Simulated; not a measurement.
# CsKAg6Se4, a composed functional: a self-consistent calculation at fixed positions

Program: an electronic-structure code (development build), plane waves with its own PAW datasets. The cell is a crystal's, with a point defect. It was generated, and needn't be a real material.

## Input

Lengths are in Å, energies in eV and positions fractional. Keys for the starting density, mixing and convergence are left out.

```yaml
crystal:
  lattice:
    - [0.064856, 4.276317, -0.049343]
    - [7.642096, -2.015909, 0.105482]
    - [3.125342, 0.144381, -8.127943]
  atoms:
    - { symbol: Cs, position: [0.131893, 0.267538, 0.958499] }
    - { symbol: K, position: [0.859067, 0.723537, 0.047143] }
    - { symbol: Ag, position: [0.604689, 0.178672, 0.362212] }
    - { symbol: Ag, position: [0.41073, 0.815928, 0.648813] }
    - { symbol: Se, position: [0.518821, 0.051903, 0.772157] }
    - { symbol: Se, position: [0.51082, 0.955187, 0.23062] }
    - { symbol: Ag, position: [0.069026, 0.128767, 0.595083] }
    - { symbol: Ag, position: [0.934128, 0.885213, 0.401408] }
    - { symbol: Se, position: [0.203368, 0.390288, 0.315467] }
    - { symbol: Se, position: [0.804382, 0.610917, 0.687178] }
    - { symbol: Ag, position: [0.683023, 0.377062, 0.560081] }
    - { symbol: Ag, position: [0.300568, 0.617264, 0.451113] }
kpoints:
  mp_grid: { grid: [5, 3, 3], shift: [0.5, 0.0, 0.5] }
magnetization:
  spin_polarized: false
scf:
  occupations: { method: gaussian, width: 0.2139 }
  lower_state_search: "off"
hamiltonian:
  pseudopotentials: { kind: paw }
  xc: { exchange: rpw86, correlation: none }
basis:
  ecutwfc: 420
```

## Result

- Free energy: -74415.9258 eV per cell, -6201.3272 eV per atom (its zero depends on the PAW datasets)
- Energy extrapolated to zero smearing: -74415.9247 eV per cell
- Valence electrons: 196
- k-points at the start of the run: 23
- Spin: not polarised

Electrons near each atom are the smooth valence density's integral over a sphere (radii in Å: Cs 1.40, K 1.40, Ag 1.40, Se 1.40). The spheres may overlap, only waves up to 11 Å⁻¹ are summed, and the values aren't ionic charges.

| Atom | Electrons |
|---|---|
| Cs 1 | 6.70 |
| K 2 | 7.81 |
| Ag 3 | 18.33 |
| Ag 4 | 18.30 |
| Se 5 | 15.28 |
| Se 6 | 15.31 |
| Ag 7 | 18.28 |
| Ag 8 | 18.26 |
| Se 9 | 15.23 |
| Se 10 | 15.23 |
| Ag 11 | 18.34 |
| Ag 12 | 18.29 |

Long-wave Fourier components of the smooth valence density, as its integral over the cell times exp(-iG·r), in electrons:

| h k l | d, Å | Re | Im |
|---|---|---|---|
| 0 0 1 | 8.159 | -77.9 | 1.28 |
| 0 1 0 | 7.191 | 17.8 | -1.28 |
| 0 1 1 | 6.670 | -2.65 | 0.70 |
| 0 1 -1 | 4.650 | 11.9 | 4.29 |
| 0 1 2 | 4.238 | -9.98 | 2.18 |
| 1 0 0 | 4.120 | -18.5 | 3.89 |
| 0 0 2 | 4.079 | -6.67 | -1.31 |
| 1 -1 0 | 4.074 | -16.8 | 2.72 |
| 1 0 1 | 3.874 | -6.36 | -0.15 |
| 0 2 1 | 3.818 | 25.7 | -2.81 |
| 1 -1 -1 | 3.761 | -14.7 | -0.95 |
| 0 2 0 | 3.595 | -0.50 | -2.56 |
| 1 -1 1 | 3.538 | 20.3 | -4.07 |
| 1 0 -1 | 3.509 | 11.8 | 3.84 |

This state isn't known to be the ground state.
